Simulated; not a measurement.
# Er4Rh4, PBE: a self-consistent calculation at fixed positions

Program: an electronic-structure code (development build), plane waves with its own PAW datasets. The cell is strained, with displaced atoms. It was generated, and needn't be a real material.

## Input

Lengths are in Å, energies in eV and positions fractional. Keys for the starting density, mixing and convergence are left out.

```yaml
crystal:
  lattice:
    - [3.360844, 0.093944, -3.433429]
    - [0.092886, 6.853335, -0.095002]
    - [3.209938, -0.001058, 3.282523]
  atoms:
    - { symbol: Er, position: [0.98657, 0.992891, 0.011054], spin: 3.0 }
    - { symbol: Er, position: [0.99785, 0.502952, 0.989508], spin: 3.0 }
    - { symbol: Er, position: [0.511846, 0.970742, 0.476393], spin: 3.0 }
    - { symbol: Er, position: [0.516605, 0.470866, 0.53428], spin: 3.0 }
    - { symbol: Rh, position: [0.985715, 0.287856, 0.463222], spin: 1.0 }
    - { symbol: Rh, position: [0.958362, 0.746027, 0.536249], spin: 1.0 }
    - { symbol: Rh, position: [0.503223, 0.239461, 0.994187], spin: 1.0 }
    - { symbol: Rh, position: [0.46163, 0.765667, 0.931684], spin: 1.0 }
kpoints:
  mp_grid: { grid: [4, 3, 4], shift: [0.5, 0.0, 0.0] }
magnetization:
  spin_polarized: true
scf:
  occupations: { method: gaussian, width: 0.2765 }
hamiltonian:
  pseudopotentials: { kind: paw }
  xc: pbe
basis:
  ecutwfc: 420
```

## Result

- Free energy: -73964.7401 eV per cell, -9245.5925 eV per atom (its zero depends on the PAW datasets)
- Energy extrapolated to zero smearing: -73964.4945 eV per cell
- Valence electrons: 156
- k-points at the start of the run: 24
- Spin: collinear
- Total spin moment of the cell: about 10.9 μB

Electrons near each atom are the smooth valence density's integral over a sphere (radii in Å: Er 1.40, Rh 1.40). The spheres may overlap, only waves up to 11 Å⁻¹ are summed, and the values aren't ionic charges. The spin moments are the program's own, from other spheres that don't overlap.

| Atom | Electrons | Spin moment, μB |
|---|---|---|
| Er 1 | 20.13 | 2.66 |
| Er 2 | 20.19 | 2.67 |
| Er 3 | 20.23 | 2.66 |
| Er 4 | 20.25 | 2.68 |
| Rh 5 | 16.36 | 0.06 |
| Rh 6 | 16.39 | 0.06 |
| Rh 7 | 16.30 | 0.05 |
| Rh 8 | 16.39 | 0.06 |

Long-wave Fourier components of the smooth valence density, as the integral over the cell of the density times exp(-iG·r), in electrons:

| h k l | d, Å | Re | Im |
|---|---|---|---|
| 0 1 0 | 6.849 | -1.52 | 1.66 |
| 1 0 0 | 4.801 | -0.06 | 6.90 |
| 0 0 1 | 4.590 | -0.02 | 7.39 |
| 1 1 0 | 4.005 | -4.46 | 1.47 |
| 1 -1 0 | 3.861 | -6.65 | -1.35 |
| 0 1 1 | 3.813 | -4.40 | -7.48 |
| 0 1 -1 | 3.813 | 14.4 | 6.40 |
| 0 2 0 | 3.425 | 14.6 | 17.8 |
| 1 0 -1 | 3.354 | 16.1 | -1.16 |
| 1 0 1 | 3.282 | 17.3 | -13.7 |
| 1 1 -1 | 3.045 | 6.60 | 0.20 |
| 1 1 1 | 2.991 | 4.34 | 7.30 |
| 1 -1 -1 | 2.981 | -5.36 | -3.67 |
| 1 -1 1 | 2.929 | -0.62 | 2.14 |

This state isn't known to be the ground state. An open f shell has many self-consistent states, and a run often ends in a higher one.
